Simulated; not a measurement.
# TbPd2Ga2, a composed functional: a self-consistent calculation at fixed positions

Program: an electronic-structure code (development build), plane waves with its own PAW datasets. The cell is a known structure type with other elements put in, at an estimated volume. It was generated, and needn't be a real material.

## Input

Lengths are in Å, energies in eV and positions fractional. Keys for the starting density, mixing and convergence are left out.

```yaml
crystal:
  lattice:
    - [0.0, 4.210793, 0.0]
    - [4.210793, 0.0, 0.0]
    - [2.105397, 2.105397, -5.199336]
  atoms:
    - { symbol: Tb, position: [0.0, 0.0, 0.0] }
    - { symbol: Pd, position: [0.75, 0.25, 0.5] }
    - { symbol: Pd, position: [0.25, 0.75, 0.5] }
    - { symbol: Ga, position: [0.3814, 0.3814, 0.2372] }
    - { symbol: Ga, position: [0.6186, 0.6186, 0.7628] }
kpoints:
  mp_grid: { grid: [5, 5, 4], shift: [0.5, 0.5, 0.0] }
magnetization:
  spin_polarized: false
scf:
  occupations: { method: gaussian, width: 0.0172 }
hamiltonian:
  pseudopotentials: { kind: paw }
  xc: { exchange: r2scan, correlation: pbesol }
basis:
  ecutwfc: 500
```

## Result

- Free energy: -31545.4563 eV per cell, -6309.0913 eV per atom (its zero depends on the PAW datasets)
- Energy extrapolated to zero smearing: -31545.4558 eV per cell
- Valence electrons: 81
- k-points at the start of the run: 51 (the crystal's symmetry wasn't imposed)
- Spin: not polarised

Electrons near each atom are the smooth valence density's integral over a sphere (radii in Å: Tb 1.40, Pd 1.40, Ga 1.40). The spheres may overlap, only waves up to 11 Å⁻¹ are summed, and the values aren't ionic charges.

| Atom | Electrons |
|---|---|
| Tb 1 | 16.68 |
| Pd 2 | 17.51 |
| Pd 3 | 17.51 |
| Ga 4 | 12.40 |
| Ga 5 | 12.40 |

Long-wave Fourier components of the smooth valence density, as its integral over the cell times exp(-iG·r), in electrons:

| h k l | d, Å | Re | Im |
|---|---|---|---|
| 0 0 1 | 5.199 | -13.6 | 0.00 |
| 0 1 1 | 3.903 | -1.50 | 0.00 |
| 1 0 1 | 3.903 | -1.50 | 0.00 |
| 0 1 0 | 3.903 | -1.50 | 0.00 |
| 1 0 0 | 3.903 | -1.50 | 0.00 |
| 1 -1 0 | 2.978 | 6.35 | 0.00 |
| 1 1 1 | 2.978 | 6.34 | 0.00 |
| 0 1 2 | 2.676 | 21.0 | 0.00 |
| 1 0 2 | 2.676 | 21.0 | 0.00 |
| 0 1 -1 | 2.676 | 21.0 | 0.00 |
| 1 0 -1 | 2.676 | 21.0 | 0.00 |
| 0 0 2 | 2.600 | 14.2 | 0.00 |
| 1 1 2 | 2.584 | 31.9 | 0.00 |
| 1 -1 1 | 2.584 | 31.9 | 0.00 |

This state isn't known to be the ground state.
